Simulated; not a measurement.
# Si4Au4Dy2, PBE: a self-consistent calculation at fixed positions

Program: an electronic-structure code (development build), plane waves with its own PAW datasets. The cell is a crystal's, with a point defect. It was generated, and needn't be a real material.

## Input

Lengths are in Å, energies in eV and positions fractional. Keys for the starting density, mixing and convergence are left out.

```yaml
crystal:
  lattice:
    - [-2.245102, 6.211057, 4.882209]
    - [4.161204, -0.028123, -0.10166]
    - [2.188856, 2.08823, -4.927871]
  atoms:
    - { symbol: Si, position: [0.181631, 0.375058, 0.419188] }
    - { symbol: Au, position: [0.677525, 0.412599, 0.901453] }
    - { symbol: Si, position: [0.304299, 0.599098, 0.070196] }
    - { symbol: Si, position: [0.823424, 0.583696, 0.574242] }
    - { symbol: Dy, position: [0.983374, 0.997616, 0.96913] }
    - { symbol: Dy, position: [0.510537, 0.01971, 0.489749] }
    - { symbol: Au, position: [0.383878, 0.266283, 0.866631] }
    - { symbol: Au, position: [0.868758, 0.226665, 0.330238] }
    - { symbol: Si, position: [0.104771, 0.77494, 0.614466] }
    - { symbol: Au, position: [0.632766, 0.754272, 0.157703] }
kpoints:
  mp_grid: { grid: [3, 5, 4], shift: [0.5, 0.0, 0.0] }
magnetization:
  spin_polarized: false
scf:
  occupations: { method: fermi_dirac, width: 0.0767 }
  lower_state_search: "off"
hamiltonian:
  pseudopotentials: { kind: paw }
  xc: pbe
basis:
  ecutwfc: 420
```

## Result

- Free energy: -76344.0534 eV per cell, -7634.4053 eV per atom (its zero depends on the PAW datasets)
- Energy extrapolated to zero smearing: -76343.5028 eV per cell
- Valence electrons: 132
- k-points at the start of the run: 31
- Spin: not polarised

Electrons near each atom are the smooth valence density's integral over a sphere (radii in Å: Si 1.40, Au 1.40, Dy 1.40). The spheres may overlap, only waves up to 11 Å⁻¹ are summed, and the values aren't ionic charges.

| Atom | Electrons |
|---|---|
| Si 1 | 3.80 |
| Au 2 | 18.70 |
| Si 3 | 3.72 |
| Si 4 | 4.14 |
| Dy 5 | 17.99 |
| Dy 6 | 17.97 |
| Au 7 | 18.39 |
| Au 8 | 18.42 |
| Si 9 | 3.70 |
| Au 10 | 18.36 |

Long-wave Fourier components of the smooth valence density, as its integral over the cell times exp(-iG·r), in electrons:

| h k l | d, Å | Re | Im |
|---|---|---|---|
| 1 0 0 | 7.600 | -16.3 | 27.8 |
| 0 0 1 | 5.137 | 20.2 | -3.52 |
| 1 0 -1 | 4.861 | -13.0 | 12.1 |
| 1 -1 -1 | 3.893 | 8.32 | -21.9 |
| 1 0 1 | 3.832 | 19.7 | -2.26 |
| 2 0 0 | 3.800 | 16.2 | 3.45 |
| 0 1 0 | 3.756 | 14.2 | -20.0 |
| 0 1 1 | 3.664 | 1.63 | -6.24 |
| 1 -1 0 | 3.644 | 9.46 | -2.22 |
| 2 0 -1 | 3.506 | -2.31 | -7.54 |
| 2 -1 -1 | 3.295 | 0.75 | -11.9 |
| 1 1 0 | 3.145 | 3.77 | -6.17 |
| 2 -1 0 | 2.957 | 3.08 | 7.24 |
| 1 1 1 | 2.916 | 4.93 | 2.52 |

This state isn't known to be the ground state.
